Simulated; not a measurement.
# Cu4BaAs2, PBE: a self-consistent calculation at fixed positions

Program: an electronic-structure code (development build), plane waves with its own PAW datasets. The cell matches entry 1521018 of the Crystallography Open Database, at 1.002 times its volume per atom.

## Input

Lengths are in Å, energies in eV and positions fractional. Keys for the starting density, mixing and convergence are left out.

```yaml
crystal:
  lattice:
    - [2.118047, 3.668563, 0.0]
    - [-2.118047, 3.668563, 0.0]
    - [0.0, -2.445709, 8.162364]
  atoms:
    - { symbol: Cu, position: [0.1438, 0.1438, 0.4314] }
    - { symbol: Cu, position: [0.8562, 0.8562, 0.5686] }
    - { symbol: Cu, position: [0.4423, 0.4423, 0.3269] }
    - { symbol: Cu, position: [0.5577, 0.5577, 0.6731] }
    - { symbol: Ba, position: [0.0, 0.0, 0.0] }
    - { symbol: As, position: [0.2436, 0.2436, 0.7308] }
    - { symbol: As, position: [0.7564, 0.7564, 0.2692] }
kpoints:
  mp_grid: { grid: [5, 5, 3], shift: [0.0, 0.0, 0.0] }
magnetization:
  spin_polarized: false
scf:
  occupations: { method: gaussian, width: 0.0185 }
  lower_state_search: "off"
hamiltonian:
  pseudopotentials: { kind: paw }
  xc: pbe
basis:
  ecutwfc: 420
```

## Result

- Free energy: -42164.8166 eV per cell, -6023.5452 eV per atom (its zero depends on the PAW datasets)
- Energy extrapolated to zero smearing: -42164.8159 eV per cell
- Valence electrons: 116
- k-points at the start of the run: 24
- Spin: not polarised

Electrons near each atom are the smooth valence density's integral over a sphere (radii in Å: Cu 1.40, Ba 1.40, As 1.40). The spheres may overlap, only waves up to 11 Å⁻¹ are summed, and the values aren't ionic charges.

| Atom | Electrons |
|---|---|
| Cu 1 | 18.64 |
| Cu 2 | 18.64 |
| Cu 3 | 18.68 |
| Cu 4 | 18.68 |
| Ba 5 | 7.41 |
| As 6 | 14.28 |
| As 7 | 14.28 |

Long-wave Fourier components of the smooth valence density, as its integral over the cell times exp(-iG·r), in electrons:

| h k l | d, Å | Re | Im |
|---|---|---|---|
| 0 0 1 | 8.162 | -45.0 | 0.00 |
| 0 0 2 | 4.081 | -15.2 | 0.00 |
| 0 1 0 | 3.628 | -4.41 | 0.00 |
| 1 1 -1 | 3.628 | -4.41 | 0.00 |
| 1 0 0 | 3.628 | -4.41 | 0.00 |
| 0 1 -1 | 3.514 | -1.68 | 0.00 |
| 1 1 0 | 3.514 | -1.67 | 0.00 |
| 1 0 -1 | 3.514 | -1.68 | 0.00 |
| 0 1 1 | 3.147 | 1.32 | 0.00 |
| 1 1 -2 | 3.147 | 1.33 | 0.00 |
| 1 0 1 | 3.147 | 1.32 | 0.00 |
| 0 1 -2 | 2.936 | 8.51 | 0.00 |
| 1 1 1 | 2.936 | 8.51 | 0.00 |
| 1 0 -2 | 2.936 | 8.51 | 0.00 |

This state isn't known to be the ground state.
